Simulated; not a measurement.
# Sr2Mn2F8, PBE: a self-consistent calculation at fixed positions

Program: an electronic-structure code (development build), plane waves with its own PAW datasets. The cell is a known structure type with other elements put in, then strained and with its atoms displaced. It was generated, and needn't be a real material.

## Input

Lengths are in Å, energies in eV and positions fractional. Keys for the starting density, mixing and convergence are left out.

```yaml
crystal:
  lattice:
    - [4.191675, 0.012807, 0.031721]
    - [2.072919, -7.497269, -0.035624]
    - [-0.04512, -0.040923, -5.981227]
  atoms:
    - { symbol: Sr, position: [0.8689, 0.318483, 0.553564] }
    - { symbol: Sr, position: [0.158523, 0.694601, 0.027437] }
    - { symbol: Mn, position: [0.436548, 0.173268, 0.996424] }
    - { symbol: Mn, position: [0.593776, 0.827422, 0.513651] }
    - { symbol: F, position: [0.322878, 0.320839, 0.280217] }
    - { symbol: F, position: [0.655009, 0.67649, 0.782667] }
    - { symbol: F, position: [0.290015, 0.405728, 0.805224] }
    - { symbol: F, position: [0.695597, 0.602509, 0.283456] }
    - { symbol: F, position: [0.460295, 0.081575, 0.649872] }
    - { symbol: F, position: [0.551866, 0.909583, 0.162129] }
    - { symbol: F, position: [0.921837, 0.161229, 0.980939] }
    - { symbol: F, position: [0.093221, 0.840727, 0.468226] }
kpoints:
  mp_grid: { grid: [5, 3, 3], shift: [0.0, 0.0, 0.5] }
magnetization:
  spin_polarized: false
scf:
  occupations: { method: fermi_dirac }
  lower_state_search: "off"
hamiltonian:
  pseudopotentials: { kind: paw }
  xc: pbe
basis:
  ecutwfc: 420
```

## Result

- Free energy: -21361.7602 eV per cell, -1780.1467 eV per atom (its zero depends on the PAW datasets)
- Energy extrapolated to zero smearing: -21361.5185 eV per cell
- Valence electrons: 106
- k-points at the start of the run: 23
- Spin: not polarised

Electrons near each atom are the smooth valence density's integral over a sphere (radii in Å: Sr 1.40, Mn 1.40, F 0.96). The spheres may overlap, only waves up to 11 Å⁻¹ are summed, and the values aren't ionic charges.

| Atom | Electrons |
|---|---|
| Sr 1 | 7.91 |
| Sr 2 | 7.93 |
| Mn 3 | 14.31 |
| Mn 4 | 14.37 |
| F 5 | 6.69 |
| F 6 | 6.72 |
| F 7 | 6.70 |
| F 8 | 6.68 |
| F 9 | 6.68 |
| F 10 | 6.67 |
| F 11 | 6.68 |
| F 12 | 6.67 |

Long-wave Fourier components of the smooth valence density, as its integral over the cell times exp(-iG·r), in electrons:

| h k l | d, Å | Re | Im |
|---|---|---|---|
| 0 1 0 | 7.503 | 8.41 | 0.76 |
| 0 0 1 | 5.980 | 1.02 | 1.49 |
| 0 1 1 | 4.708 | 4.57 | -17.2 |
| 0 1 -1 | 4.646 | -6.38 | -16.5 |
| 1 0 0 | 4.043 | -24.5 | 0.69 |
| 1 1 0 | 4.030 | -25.4 | 0.06 |
| 0 2 0 | 3.752 | -24.3 | 0.79 |
| 1 0 -1 | 3.378 | -1.24 | -11.0 |
| 1 1 -1 | 3.359 | 2.44 | 15.7 |
| 1 1 1 | 3.326 | 2.13 | 14.6 |
| 1 0 1 | 3.321 | -0.91 | -12.2 |
| 1 -1 0 | 3.222 | 3.60 | 2.23 |
| 1 2 0 | 3.203 | 6.16 | 2.15 |
| 0 2 1 | 3.198 | 5.04 | -27.7 |

This state isn't known to be the ground state.
